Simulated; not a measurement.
# O8SSeI2, a composed functional: a self-consistent calculation at fixed positions

Program: an electronic-structure code (development build), plane waves with its own PAW datasets. The cell is a crystal's, with a point defect. It was generated, and needn't be a real material.

## Input

Lengths are in Å, energies in eV and positions fractional. Keys for the starting density, mixing and convergence are left out.

```yaml
crystal:
  lattice:
    - [5.105873, 0.001255, -0.003974]
    - [0.001261, 5.131864, 0.00456]
    - [-0.005547, 0.006337, 7.129751]
  atoms:
    - { symbol: O, position: [0.344105, 0.690954, 0.002168] }
    - { symbol: O, position: [0.63896, 0.159467, 0.521572] }
    - { symbol: S, position: [0.667621, 0.727816, 0.008365] }
    - { symbol: Se, position: [0.312945, 0.244558, 0.50428] }
    - { symbol: O, position: [0.694208, 0.047379, 0.017651] }
    - { symbol: O, position: [0.295522, 0.562144, 0.488468] }
    - { symbol: I, position: [0.132701, 0.262536, 0.006055] }
    - { symbol: I, position: [0.867877, 0.754744, 0.508331] }
    - { symbol: O, position: [0.804511, 0.606757, 0.20122] }
    - { symbol: O, position: [0.795162, 0.620748, 0.800001] }
    - { symbol: O, position: [0.192518, 0.115477, 0.67173] }
    - { symbol: O, position: [0.204666, 0.10269, 0.333503] }
kpoints:
  mp_grid: { grid: [4, 4, 3], shift: [0.0, 0.5, 0.5] }
magnetization:
  spin_polarized: false
scf:
  occupations: { method: fermi_dirac }
  lower_state_search: "off"
hamiltonian:
  pseudopotentials: { kind: paw }
  xc: { exchange: rpbe, correlation: lyp }
basis:
  ecutwfc: 420
```

## Result

- Free energy: -25956.0345 eV per cell, -2163.0029 eV per atom (its zero depends on the PAW datasets)
- Energy extrapolated to zero smearing: -25955.9329 eV per cell
- Valence electrons: 104
- k-points at the start of the run: 24
- Spin: not polarised

Electrons near each atom are the smooth valence density's integral over a sphere (radii in Å: O 0.95, S 1.32, Se 1.40, I 1.40). The spheres may overlap, only waves up to 11 Å⁻¹ are summed, and the values aren't ionic charges.

| Atom | Electrons |
|---|---|
| O 1 | 5.61 |
| O 2 | 5.67 |
| S 3 | 7.10 |
| Se 4 | 19.32 |
| O 5 | 5.63 |
| O 6 | 5.77 |
| I 7 | 14.78 |
| I 8 | 14.80 |
| O 9 | 5.65 |
| O 10 | 5.62 |
| O 11 | 6.02 |
| O 12 | 5.96 |

Long-wave Fourier components of the smooth valence density, as its integral over the cell times exp(-iG·r), in electrons:

| h k l | d, Å | Re | Im |
|---|---|---|---|
| 0 0 1 | 7.130 | -11.6 | 0.08 |
| 0 1 0 | 5.132 | 0.65 | -8.20 |
| 1 0 0 | 5.106 | 7.99 | -9.24 |
| 0 1 1 | 4.169 | -3.45 | 2.34 |
| 0 1 -1 | 4.162 | -3.55 | 1.50 |
| 1 0 -1 | 4.154 | 3.49 | 5.27 |
| 1 0 1 | 4.148 | 1.69 | 5.38 |
| 1 1 0 | 3.620 | -33.2 | 1.16 |
| 1 -1 0 | 3.619 | 30.6 | -5.03 |
| 0 0 2 | 3.565 | 43.0 | -4.53 |
| 1 -1 -1 | 3.230 | -12.5 | 22.3 |
| 1 1 1 | 3.228 | 5.73 | -21.2 |
| 1 1 -1 | 3.228 | 7.10 | -20.4 |
| 1 -1 1 | 3.224 | -10.6 | 24.3 |

This state isn't known to be the ground state.
